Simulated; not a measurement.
# Gd4Zn12Ge6, PBE: a self-consistent calculation at fixed positions

Program: an electronic-structure code (development build), plane waves with its own PAW datasets. The cell is a slab in vacuum. It was generated, and needn't be a real material.

## Input

Lengths are in Å, energies in eV and positions fractional. Keys for the starting density, mixing and convergence are left out.

```yaml
crystal:
  lattice:
    - [7.459616, 0.0, 0.0]
    - [3.6862, -6.495307, 0.0]
    - [0.0, 0.0, 23.11639126]
  atoms:
    - { symbol: Gd, position: [0.334486, 0.313482, 0.45824643] }
    - { symbol: Gd, position: [0.332997, 0.328096, 0.62934906] }
    - { symbol: Gd, position: [0.67059, 0.663338, 0.45440965] }
    - { symbol: Gd, position: [0.650824, 0.661796, 0.63173702] }
    - { symbol: Zn, position: [0.285402, 0.717187, 0.37005304] }
    - { symbol: Zn, position: [0.273257, 0.715492, 0.54086985] }
    - { symbol: Zn, position: [0.000221, 0.293359, 0.36981242] }
    - { symbol: Zn, position: [0.99558, 0.289801, 0.54313021] }
    - { symbol: Zn, position: [0.710671, 0.996167, 0.36970524] }
    - { symbol: Zn, position: [0.705571, 0.006492, 0.54092453] }
    - { symbol: Ge, position: [0.610299, 0.391457, 0.36770445] }
    - { symbol: Ge, position: [0.607147, 0.39134, 0.54089974] }
    - { symbol: Ge, position: [0.983587, 0.610258, 0.37233017] }
    - { symbol: Ge, position: [0.002012, 0.593002, 0.54284584] }
    - { symbol: Ge, position: [0.380094, 0.001901, 0.37063927] }
    - { symbol: Ge, position: [0.381825, 0.995255, 0.54410289] }
    - { symbol: Zn, position: [0.809921, 0.191914, 0.45907474] }
    - { symbol: Zn, position: [0.805731, 0.182146, 0.6308285] }
    - { symbol: Zn, position: [0.995381, 0.812694, 0.45683771] }
    - { symbol: Zn, position: [0.989435, 0.803854, 0.63229555] }
    - { symbol: Zn, position: [0.175362, 0.001502, 0.45491641] }
    - { symbol: Zn, position: [0.174051, 0.002657, 0.63009935] }
kpoints:
  mp_grid: { grid: [3, 3, 1], shift: [0.0, 0.5, 0.0] }
magnetization:
  spin_polarized: false
scf:
  occupations: { method: fermi_dirac }
  lower_state_search: "off"
hamiltonian:
  pseudopotentials: { kind: paw }
  xc: pbe
efield:
  axis: 3
  dipole_correction: true
  amplitude: 0.049
basis:
  ecutwfc: 420
```

## Result

- Free energy: -102900.6251 eV per cell, -4677.3011 eV per atom (its zero depends on the PAW datasets)
- Energy extrapolated to zero smearing: -102898.8725 eV per cell
- Valence electrons: 300
- k-points at the start of the run: 5
- Spin: not polarised

Electrons near each atom are the smooth valence density's integral over a sphere (radii in Å: Gd 1.40, Zn 1.40, Ge 1.40). The spheres may overlap, only waves up to 11 Å⁻¹ are summed, and the values aren't ionic charges.

| Atom | Electrons |
|---|---|
| Gd 1 | 15.89 |
| Gd 2 | 15.82 |
| Gd 3 | 15.89 |
| Gd 4 | 15.81 |
| Zn 5 | 11.23 |
| Zn 6 | 11.38 |
| Zn 7 | 11.31 |
| Zn 8 | 11.48 |
| Zn 9 | 11.22 |
| Zn 10 | 11.35 |
| Ge 11 | 12.89 |
| Ge 12 | 13.18 |
| Ge 13 | 13.00 |
| Ge 14 | 13.17 |
| Ge 15 | 12.99 |
| Ge 16 | 13.16 |
| Zn 17 | 11.58 |
| Zn 18 | 11.32 |
| Zn 19 | 11.57 |
| Zn 20 | 11.29 |
| Zn 21 | 11.59 |
| Zn 22 | 11.33 |

Long-wave Fourier components of the smooth valence density, as its integral over the cell times exp(-iG·r), in electrons:

| h k l | d, Å | Re | Im |
|---|---|---|---|
| 0 0 1 | 23.116 | -245 | -3.18 |
| 0 0 2 | 11.558 | 115 | 4.03 |
| 0 0 3 | 7.705 | 11.3 | -1.11 |
| 0 1 0 | 6.495 | 5.50 | -2.20 |
| 1 0 0 | 6.488 | 6.70 | 1.23 |
| 1 1 0 | 6.450 | 3.93 | -2.98 |
| 0 1 1 | 6.253 | -3.97 | 4.26 |
| 0 1 -1 | 6.253 | -5.11 | 0.27 |
| 1 0 1 | 6.246 | -5.06 | 1.26 |
| 1 0 -1 | 6.246 | -6.61 | -2.46 |
| 1 1 1 | 6.213 | -4.69 | 5.94 |
| 1 1 -1 | 6.213 | -1.11 | -1.53 |
| 0 0 4 | 5.779 | -67.9 | -5.01 |
| 0 1 2 | 5.662 | 0.72 | -3.94 |

This state isn't known to be the ground state.
